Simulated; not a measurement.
# Te2Pd2, PBE with spin-orbit coupling: a self-consistent calculation at fixed positions

Program: an electronic-structure code (development build), plane waves with its own PAW datasets. The cell matches entry 1541043 of the Crystallography Open Database, at 1.009 times its volume per atom.

## Input

Lengths are in Å, energies in eV and positions fractional. Keys for the starting density, mixing and convergence are left out.

```yaml
crystal:
  lattice:
    - [4.139699, 0.0, 0.0]
    - [-2.069849, 3.585087, 0.0]
    - [0.0, 0.0, 5.680425]
  atoms:
    - { symbol: Te, position: [0.3333, 0.6667, 0.25] }
    - { symbol: Te, position: [0.6666, 0.3333, 0.75] }
    - { symbol: Pd, position: [0.0, 0.0, 0.0] }
    - { symbol: Pd, position: [0.0, 0.0, 0.5] }
kpoints:
  mp_grid: { grid: [5, 5, 3], shift: [0.0, 0.0, 0.5] }
magnetization:
  noncollinear: true
  spin_orbit: true
scf:
  occupations: { method: fermi_dirac, width: 0.0439 }
hamiltonian:
  pseudopotentials: { kind: paw_fr }
  xc: pbe
basis:
  ecutwfc: 420
```

## Result

- Free energy: -27916.4357 eV per cell, -6979.1089 eV per atom (its zero depends on the PAW datasets)
- Energy extrapolated to zero smearing: -27916.4282 eV per cell
- Valence electrons: 68
- k-points at the start of the run: 18
- Spin: spinor wavefunctions, with every site's spin moment under 0.01 μB

Electrons near each atom are the smooth valence density's integral over a sphere (radii in Å: Te 1.40, Pd 1.40). The spheres may overlap, only waves up to 11 Å⁻¹ are summed, and the values aren't ionic charges.

| Atom | Electrons |
|---|---|
| Te 1 | 14.10 |
| Te 2 | 14.10 |
| Pd 3 | 17.38 |
| Pd 4 | 17.38 |

Long-wave Fourier components of the smooth valence density, as its integral over the cell times exp(-iG·r), in electrons:

| h k l | d, Å | Re | Im |
|---|---|---|---|
| 0 1 0 | 3.585 | 15.6 | 0.00 |
| 1 0 0 | 3.585 | 15.6 | 0.00 |
| 1 -1 0 | 3.585 | 15.6 | 0.00 |
| 0 1 1 | 3.032 | 16.3 | 0.00 |
| 0 1 -1 | 3.032 | -16.3 | 0.00 |
| 1 0 1 | 3.032 | -16.3 | -0.01 |
| 1 0 -1 | 3.032 | 16.3 | 0.01 |
| 1 -1 1 | 3.032 | 16.3 | 0.01 |
| 1 -1 -1 | 3.032 | -16.3 | -0.01 |
| 0 0 2 | 2.840 | 4.52 | 0.00 |
| 0 1 2 | 2.226 | 24.0 | 0.00 |
| 0 1 -2 | 2.226 | 24.0 | 0.00 |
| 1 0 2 | 2.226 | 24.0 | 0.00 |
| 1 0 -2 | 2.226 | 24.0 | 0.00 |

This state isn't known to be the ground state.
